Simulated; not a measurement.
# O6Ti2La2, r2SCAN: a self-consistent calculation at fixed positions

Program: an electronic-structure code (development build), plane waves with its own PAW datasets. The cell matches entry 4124868 of the Crystallography Open Database, at 1.000 times its volume per atom.

## Input

Lengths are in Å, energies in eV and positions fractional. Keys for the starting density, mixing and convergence are left out.

```yaml
crystal:
  lattice:
    - [3.92018984, 3.92018984, 0.0]
    - [0.0, 3.92018984, 3.92018984]
    - [3.92018984, 0.0, 3.92018984]
  atoms:
    - { symbol: O, position: [0.0, 0.5, 0.5] }
    - { symbol: O, position: [0.5, 0.0, 0.0] }
    - { symbol: O, position: [0.0, 0.5, 0.0] }
    - { symbol: O, position: [0.5, 0.0, 0.5] }
    - { symbol: O, position: [0.0, 0.0, 0.5] }
    - { symbol: O, position: [0.5, 0.5, 0.0] }
    - { symbol: Ti, position: [0.25, 0.25, 0.25] }
    - { symbol: Ti, position: [0.75, 0.75, 0.75] }
    - { symbol: La, position: [0.0, 0.0, 0.0] }
    - { symbol: La, position: [0.5, 0.5, 0.5] }
kpoints:
  mp_grid: { grid: [4, 4, 4], shift: [0.0, 0.0, 0.0] }
magnetization:
  spin_polarized: false
scf:
  occupations: { method: cold, width: 0.1471 }
hamiltonian:
  pseudopotentials: { kind: paw }
  xc: r2scan
basis:
  ecutwfc: 500
```

## Result

- Free energy: -20968.8208 eV per cell, -2096.8821 eV per atom (its zero depends on the PAW datasets)
- Energy extrapolated to zero smearing: -20968.8258 eV per cell
- Valence electrons: 82
- k-points at the start of the run: 8
- Spin: not polarised

Electrons near each atom are the smooth valence density's integral over a sphere (radii in Å: O 0.95, Ti 1.40, La 1.40). The spheres may overlap, only waves up to 11 Å⁻¹ are summed, and the values aren't ionic charges.

| Atom | Electrons |
|---|---|
| O 1 | 5.79 |
| O 2 | 5.79 |
| O 3 | 5.79 |
| O 4 | 5.79 |
| O 5 | 5.79 |
| O 6 | 5.79 |
| Ti 7 | 12.17 |
| Ti 8 | 12.17 |
| La 9 | 8.11 |
| La 10 | 8.11 |

Long-wave Fourier components of the smooth valence density, as its integral over the cell times exp(-iG·r), in electrons:

| h k l | d, Å | Re | Im |
|---|---|---|---|
| 1 1 0 | 3.920 | -16.1 | 0.00 |
| 0 1 1 | 3.920 | -16.1 | 0.00 |
| 1 0 1 | 3.920 | -16.1 | 0.00 |
| 0 1 -1 | 2.772 | 11.9 | 0.00 |
| 1 0 -1 | 2.772 | 11.9 | 0.00 |
| 1 2 1 | 2.772 | 11.9 | 0.00 |
| 1 -1 0 | 2.772 | 11.9 | 0.00 |
| 2 1 1 | 2.772 | 11.9 | 0.00 |
| 1 1 2 | 2.772 | 11.9 | 0.00 |
| 0 2 0 | 2.263 | 14.6 | 0.00 |
| 2 0 0 | 2.263 | 14.6 | 0.00 |
| 0 0 2 | 2.263 | 14.6 | 0.00 |
| 2 2 2 | 2.263 | 14.6 | 0.00 |
| 2 2 0 | 1.960 | 29.7 | 0.00 |

This state isn't known to be the ground state.
